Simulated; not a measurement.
# Gd3In7P4, PBE: a self-consistent calculation at fixed positions

Program: an electronic-structure code (development build), plane waves with its own PAW datasets. The cell is a slab in vacuum. It was generated, and needn't be a real material.

## Input

Lengths are in Å, energies in eV and positions fractional. Keys for the starting density, mixing and convergence are left out.

```yaml
crystal:
  lattice:
    - [4.245463, 0.0, 0.0]
    - [-1.990953, 8.133077, 0.0]
    - [0.0, 0.0, 19.343945]
  atoms:
    - { symbol: Gd, position: [0.905749, 0.449673, 0.326983] }
    - { symbol: Gd, position: [0.313471, 0.263053, 0.061498] }
    - { symbol: Gd, position: [0.173048, 0.877767, 0.186407] }
    - { symbol: In, position: [0.744551, 0.078879, 0.29655] }
    - { symbol: In, position: [0.529886, 0.705985, 0.071436] }
    - { symbol: In, position: [0.548054, 0.752535, 0.337392] }
    - { symbol: In, position: [0.721806, 0.002257, 0.044966] }
    - { symbol: In, position: [0.328195, 0.27365, 0.231196] }
    - { symbol: In, position: [0.929698, 0.478843, 0.148808] }
    - { symbol: In, position: [0.348769, 0.211537, 0.392221] }
    - { symbol: P, position: [0.503805, 0.593577, 0.213355] }
    - { symbol: P, position: [0.773748, 0.113173, 0.161606] }
    - { symbol: P, position: [0.115129, 0.811276, 0.024023] }
    - { symbol: P, position: [0.172681, 0.946305, 0.356935] }
kpoints:
  mp_grid: { grid: [5, 3, 1], shift: [0.0, 0.5, 0.0] }
magnetization:
  spin_polarized: false
scf:
  occupations: { method: fermi_dirac }
  lower_state_search: "off"
hamiltonian:
  pseudopotentials: { kind: paw }
  xc: pbe
basis:
  ecutwfc: 420
```

## Result

- Free energy: -70181.4731 eV per cell, -5012.9624 eV per atom (its zero depends on the PAW datasets)
- Energy extrapolated to zero smearing: -70180.1626 eV per cell
- Valence electrons: 165
- k-points at the start of the run: 8
- Spin: not polarised

Electrons near each atom are the smooth valence density's integral over a sphere (radii in Å: Gd 1.40, In 1.40, P 1.39). The spheres may overlap, only waves up to 11 Å⁻¹ are summed, and the values aren't ionic charges.

| Atom | Electrons |
|---|---|
| Gd 1 | 15.91 |
| Gd 2 | 15.88 |
| Gd 3 | 15.90 |
| In 4 | 11.76 |
| In 5 | 11.79 |
| In 6 | 11.58 |
| In 7 | 11.84 |
| In 8 | 11.67 |
| In 9 | 11.61 |
| In 10 | 11.68 |
| P 11 | 4.54 |
| P 12 | 4.67 |
| P 13 | 4.56 |
| P 14 | 4.71 |

Long-wave Fourier components of the smooth valence density, as its integral over the cell times exp(-iG·r), in electrons:

| h k l | d, Å | Re | Im |
|---|---|---|---|
| 0 0 1 | 19.344 | 33.1 | -115 |
| 0 0 2 | 9.672 | -22.7 | -14.1 |
| 0 1 0 | 8.133 | 8.96 | -12.2 |
| 0 1 1 | 7.497 | -2.50 | 4.18 |
| 0 1 -1 | 7.497 | 15.5 | 7.94 |
| 0 0 3 | 6.448 | 28.2 | -24.0 |
| 0 1 2 | 6.225 | 13.9 | -0.02 |
| 0 1 -2 | 6.225 | -0.56 | 3.16 |
| 0 1 3 | 5.053 | 2.15 | -6.12 |
| 0 1 -3 | 5.053 | 6.93 | -4.66 |
| 0 0 4 | 4.836 | -14.1 | -33.7 |
| 0 1 4 | 4.157 | 9.05 | -2.31 |
| 0 1 -4 | 4.157 | 14.9 | -5.32 |
| 1 0 0 | 4.124 | -8.83 | -6.46 |

This state isn't known to be the ground state.
